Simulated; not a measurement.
# Se2Cr, a composed functional: a self-consistent calculation at fixed positions

Program: an electronic-structure code (development build), plane waves with its own PAW datasets. The cell matches entry 4342498 of the Crystallography Open Database, at 0.961 times its volume per atom.

## Input

Lengths are in Å, energies in eV and positions fractional. Keys for the starting density, mixing and convergence are left out.

```yaml
crystal:
  lattice:
    - [3.04492392, 1.77908828, 0.0]
    - [3.04492392, -1.77908828, 0.0]
    - [1.02969305, 0.0, -11.27513541]
  atoms:
    - { symbol: Se, position: [0.3142, 0.3142, 0.124] }
    - { symbol: Se, position: [0.6858, 0.6858, 0.876] }
    - { symbol: Cr, position: [0.0, 0.0, 0.0], spin: 3.0 }
kpoints:
  mp_grid: { grid: [6, 6, 2], shift: [0, 0, 0] }
magnetization:
  spin_polarized: true
scf:
  occupations: { method: methfessel_paxton, width: 0.1829 }
hamiltonian:
  pseudopotentials: { kind: paw }
  xc:
    exchange: hjs_pbesol
    correlation: pbesol
    exx: { coeff: 0.344, omega: 0.197 }
basis:
  ecutwfc: 420
```

## Result

- Free energy: -14248.1183 eV per cell, -4749.3728 eV per atom (its zero depends on the PAW datasets)
- Energy extrapolated to zero smearing: -14248.1190 eV per cell
- Valence electrons: 46
- k-points at the start of the run: 26
- Spin: collinear
- Total spin moment of the cell: about 2.2 μB

Electrons near each atom are the smooth valence density's integral over a sphere (radii in Å: Se 1.40, Cr 1.40). The spheres may overlap, only waves up to 11 Å⁻¹ are summed, and the values aren't ionic charges. The spin moments are the program's own, from other spheres that don't overlap.

| Atom | Electrons | Spin moment, μB |
|---|---|---|
| Se 1 | 15.04 | -0.37 |
| Se 2 | 15.04 | -0.37 |
| Cr 3 | 13.48 | 3.00 |

Long-wave Fourier components of the smooth valence density, as the integral over the cell of the density times exp(-iG·r), in electrons:

| h k l | d, Å | Re | Im |
|---|---|---|---|
| 0 0 1 | 11.275 | 35.5 | 0.00 |
| 0 0 2 | 5.638 | 12.6 | 0.00 |
| 0 0 3 | 3.758 | -6.40 | 0.00 |
| 0 1 0 | 3.069 | 0.83 | 0.00 |
| 1 0 0 | 3.069 | 0.83 | 0.00 |
| 1 1 0 | 3.032 | -5.74 | 0.00 |
| 1 1 1 | 2.997 | 9.67 | 0.00 |
| 0 1 1 | 2.996 | -10.8 | 0.00 |
| 1 0 1 | 2.996 | -10.8 | 0.00 |
| 0 1 -1 | 2.927 | 17.0 | 0.00 |
| 1 0 -1 | 2.927 | 17.0 | 0.00 |
| 1 1 -1 | 2.864 | -12.0 | 0.00 |
| 0 0 4 | 2.819 | -11.8 | 0.00 |
| 1 1 2 | 2.778 | 23.6 | 0.00 |

This state isn't known to be the ground state.
